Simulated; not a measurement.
# Fe2Ti4O8, PBE +U: a self-consistent calculation at fixed positions

Program: an electronic-structure code (development build), plane waves with its own PAW datasets. The cell is a known structure type with other elements put in, at an estimated volume. It was generated, and needn't be a real material.

## Input

Lengths are in Å, energies in eV and positions fractional. Keys for the starting density, mixing and convergence are left out.

```yaml
crystal:
  lattice:
    - [0.0, 4.24451099, 4.24451099]
    - [4.24451099, 0.0, 4.24451099]
    - [4.24451099, 4.24451099, 0.0]
  atoms:
    - { symbol: Fe, position: [0.0, 0.0, 0.0], spin: 4.0 }
    - { symbol: Fe, position: [0.25, 0.25, 0.25], spin: 4.0 }
    - { symbol: Ti, position: [0.625, 0.625, 0.625], spin: 1.0 }
    - { symbol: Ti, position: [0.125, 0.625, 0.625], spin: 1.0 }
    - { symbol: Ti, position: [0.625, 0.625, 0.125], spin: 1.0 }
    - { symbol: Ti, position: [0.625, 0.125, 0.625], spin: 1.0 }
    - { symbol: O, position: [0.38, 0.38, 0.38], spin: 0.0 }
    - { symbol: O, position: [0.39, 0.87, 0.87], spin: 0.0 }
    - { symbol: O, position: [0.38, 0.38, 0.86], spin: 0.0 }
    - { symbol: O, position: [0.87, 0.39, 0.87], spin: 0.0 }
    - { symbol: O, position: [0.86, 0.38, 0.38], spin: 0.0 }
    - { symbol: O, position: [0.87, 0.87, 0.87], spin: 0.0 }
    - { symbol: O, position: [0.38, 0.86, 0.38], spin: 0.0 }
    - { symbol: O, position: [0.87, 0.87, 0.39], spin: 0.0 }
kpoints:
  mp_grid: { grid: [4, 4, 4], shift: [0.0, 0.0, 0.0] }
magnetization:
  spin_polarized: true
scf:
  occupations: { method: cold, width: 0.0196 }
hamiltonian:
  pseudopotentials: { kind: paw }
  xc: pbe
  hubbard:
    projectors: all-electron-ortho-atomic
    sites:
      - { species: Fe, l: d, u_eff: 1.6 }
      - { species: Ti, l: d, u_eff: 1.68 }
basis:
  ecutwfc: 420
```

## Result

- Free energy: -23504.5883 eV per cell, -1678.8992 eV per atom (its zero depends on the PAW datasets)
- Energy extrapolated to zero smearing: -23504.5883 eV per cell
- Valence electrons: 128
- k-points at the start of the run: 36 (the crystal's symmetry wasn't imposed)
- Spin: collinear
- Total spin moment of the cell: about 4.0 μB

Electrons near each atom are the smooth valence density's integral over a sphere (radii in Å: Fe 1.40, Ti 1.40, O 0.95). The spheres may overlap, only waves up to 11 Å⁻¹ are summed, and the values aren't ionic charges. The spin moments are the program's own, from other spheres that don't overlap.

| Atom | Electrons | Spin moment, μB |
|---|---|---|
| Fe 1 | 16.15 | 3.08 |
| Fe 2 | 16.15 | 3.08 |
| Ti 3 | 11.40 | -0.65 |
| Ti 4 | 11.40 | -0.66 |
| Ti 5 | 11.39 | -0.61 |
| Ti 6 | 11.41 | -0.67 |
| O 7 | 5.77 | 0.05 |
| O 8 | 5.77 | 0.06 |
| O 9 | 5.78 | 0.06 |
| O 10 | 5.77 | 0.05 |
| O 11 | 5.77 | 0.06 |
| O 12 | 5.77 | 0.05 |
| O 13 | 5.77 | 0.05 |
| O 14 | 5.78 | 0.06 |

Long-wave Fourier components of the smooth valence density, as its integral over the cell times exp(-iG·r), in electrons:

| h k l | d, Å | Re | Im |
|---|---|---|---|
| 0 0 1 | 4.901 | -1.25 | 1.25 |
| 0 1 0 | 4.901 | -1.25 | 1.25 |
| 1 0 0 | 4.901 | -1.23 | 1.23 |
| 1 1 1 | 4.901 | -1.24 | -1.24 |
| 0 1 1 | 4.245 | 0.00 | 0.02 |
| 0 1 -1 | 3.001 | 22.9 | 0.00 |
| 1 0 -1 | 3.001 | 22.8 | 0.00 |
| 1 1 2 | 3.001 | 22.9 | 0.00 |
| 1 2 1 | 3.001 | 22.8 | 0.00 |
| 1 -1 0 | 3.001 | 22.9 | 0.00 |
| 2 1 1 | 3.001 | 22.9 | 0.00 |
| 0 1 2 | 2.559 | 18.8 | 18.8 |
| 0 2 1 | 2.559 | 18.9 | 18.9 |
| 1 0 2 | 2.559 | 19.1 | 19.1 |

This state isn't known to be the ground state.
